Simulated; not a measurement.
# Mg2Sm2P2, LC-ωPBE: a self-consistent calculation at fixed positions

Program: an electronic-structure code (development build), plane waves with its own PAW datasets. The cell is a known structure type with other elements put in, at an estimated volume. It was generated, and needn't be a real material.

## Input

Lengths are in Å, energies in eV and positions fractional. Keys for the starting density, mixing and convergence are left out.

```yaml
crystal:
  lattice:
    - [4.648117, 0.0, 0.0]
    - [0.0, 4.648117, 0.0]
    - [0.0, 0.0, 7.631982]
  atoms:
    - { symbol: Mg, position: [0.0, 0.0, 0.0] }
    - { symbol: Mg, position: [0.5, 0.5, 0.0] }
    - { symbol: Sm, position: [0.5, 0.0, 0.63839] }
    - { symbol: Sm, position: [0.0, 0.5, 0.36161] }
    - { symbol: P, position: [0.5, 0.0, 0.22429] }
    - { symbol: P, position: [0.0, 0.5, 0.77571] }
kpoints:
  mp_grid: { grid: [2, 2, 2], shift: [0, 0, 0] }
magnetization:
  spin_polarized: false
scf:
  occupations: { method: fermi_dirac }
hamiltonian:
  pseudopotentials: { kind: paw }
  xc: lc_wpbe
basis:
  ecutwfc: 420
```

## Result

The hybrid ran on the mesh above. Its free energy and density were then corrected to a 4×4×3 mesh, by adding the change that a PBE run showed between the two meshes.

- Free energy: -21833.4897 eV per cell, -3638.9149 eV per atom (its zero depends on the PAW datasets)
- Valence electrons: 62
- Spin: not polarised

Electrons near each atom are the smooth valence density's integral over a sphere (radii in Å: Mg 1.40, Sm 1.40, P 1.39). The spheres may overlap, only waves up to 11 Å⁻¹ are summed, and the values aren't ionic charges.

| Atom | Electrons |
|---|---|
| Mg 1 | 8.79 |
| Mg 2 | 8.79 |
| Sm 3 | 13.70 |
| Sm 4 | 13.70 |
| P 5 | 4.30 |
| P 6 | 4.30 |

Long-wave Fourier components of the smooth valence density, as its integral over the cell times exp(-iG·r), in electrons:

| h k l | d, Å | Re | Im |
|---|---|---|---|
| 0 0 1 | 7.632 | 1.49 | 0.00 |
| 0 1 0 | 4.648 | 0.00 | -0.02 |
| 1 0 0 | 4.648 | 0.00 | -0.02 |
| 0 1 1 | 3.970 | 0.00 | 10.9 |
| 0 1 -1 | 3.970 | 0.00 | -10.9 |
| 1 0 1 | 3.970 | 0.00 | -10.9 |
| 1 0 -1 | 3.970 | 0.00 | 10.9 |
| 0 0 2 | 3.816 | 6.78 | 0.00 |
| 1 1 0 | 3.287 | -8.61 | 0.00 |
| 1 -1 0 | 3.287 | -8.55 | 0.00 |
| 1 1 1 | 3.019 | 24.8 | 0.00 |
| 1 1 -1 | 3.019 | 24.8 | 0.00 |
| 1 -1 1 | 3.019 | 24.9 | 0.00 |
| 1 -1 -1 | 3.019 | 24.7 | 0.00 |

This state isn't known to be the ground state.
